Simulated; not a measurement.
# H2Y2C, r2SCAN: a self-consistent calculation at fixed positions

Program: an electronic-structure code (development build), plane waves with its own PAW datasets. The cell is strained, with displaced atoms. It was generated, and needn't be a real material.

## Input

Lengths are in Å, energies in eV and positions fractional. Keys for the starting density, mixing and convergence are left out.

```yaml
crystal:
  lattice:
    - [1.882717, 3.161132, 0.036549]
    - [-1.819731, 3.124767, 0.028656]
    - [0.01295, 0.061761, 6.086121]
  atoms:
    - { symbol: H, position: [0.347441, 0.276416, 0.59182] }
    - { symbol: H, position: [0.603893, 0.682468, 0.404109] }
    - { symbol: "Y", position: [0.343179, 0.335255, 0.221168] }
    - { symbol: "Y", position: [0.655532, 0.669029, 0.772852] }
    - { symbol: C, position: [0.020831, 0.987479, 0.997418] }
kpoints:
  mp_grid: { grid: [6, 6, 3], shift: [0.0, 0.0, 0.0] }
magnetization:
  spin_polarized: false
scf:
  occupations: { method: fermi_dirac, width: 0.1114 }
  lower_state_search: "off"
hamiltonian:
  pseudopotentials: { kind: paw }
  xc: r2scan
basis:
  ecutwfc: 500
```

## Result

- Free energy: -8006.2393 eV per cell, -1601.2479 eV per atom (its zero depends on the PAW datasets)
- Energy extrapolated to zero smearing: -8006.2322 eV per cell
- Valence electrons: 28
- k-points at the start of the run: 56
- Spin: not polarised

Electrons near each atom are the smooth valence density's integral over a sphere (radii in Å: H 0.66, Y 1.40, C 1.06). The spheres may overlap, only waves up to 11 Å⁻¹ are summed, and the values aren't ionic charges.

| Atom | Electrons |
|---|---|
| H 1 | 0.69 |
| H 2 | 0.69 |
| Y 3 | 8.91 |
| Y 4 | 8.91 |
| C 5 | 3.70 |

Long-wave Fourier components of the smooth valence density, as its integral over the cell times exp(-iG·r), in electrons:

| h k l | d, Å | Re | Im |
|---|---|---|---|
| 0 0 1 | 6.085 | 5.07 | 0.09 |
| 1 0 0 | 3.217 | -4.79 | -0.58 |
| 0 1 0 | 3.162 | -3.40 | 0.23 |
| 1 1 0 | 3.142 | -3.06 | -0.34 |
| 0 0 2 | 3.043 | -6.96 | -0.28 |
| 1 0 1 | 2.861 | -5.19 | -0.22 |
| 1 0 -1 | 2.828 | 9.81 | -0.44 |
| 1 1 1 | 2.815 | 10.2 | -0.04 |
| 0 1 1 | 2.814 | -5.64 | 0.35 |
| 0 1 -1 | 2.798 | 9.40 | -0.12 |
| 1 1 -1 | 2.769 | -5.59 | 0.48 |
| 1 0 2 | 2.226 | 2.24 | -0.28 |
| 1 1 2 | 2.208 | 6.99 | 0.32 |
| 0 1 2 | 2.200 | 1.64 | 0.01 |

This state isn't known to be the ground state.
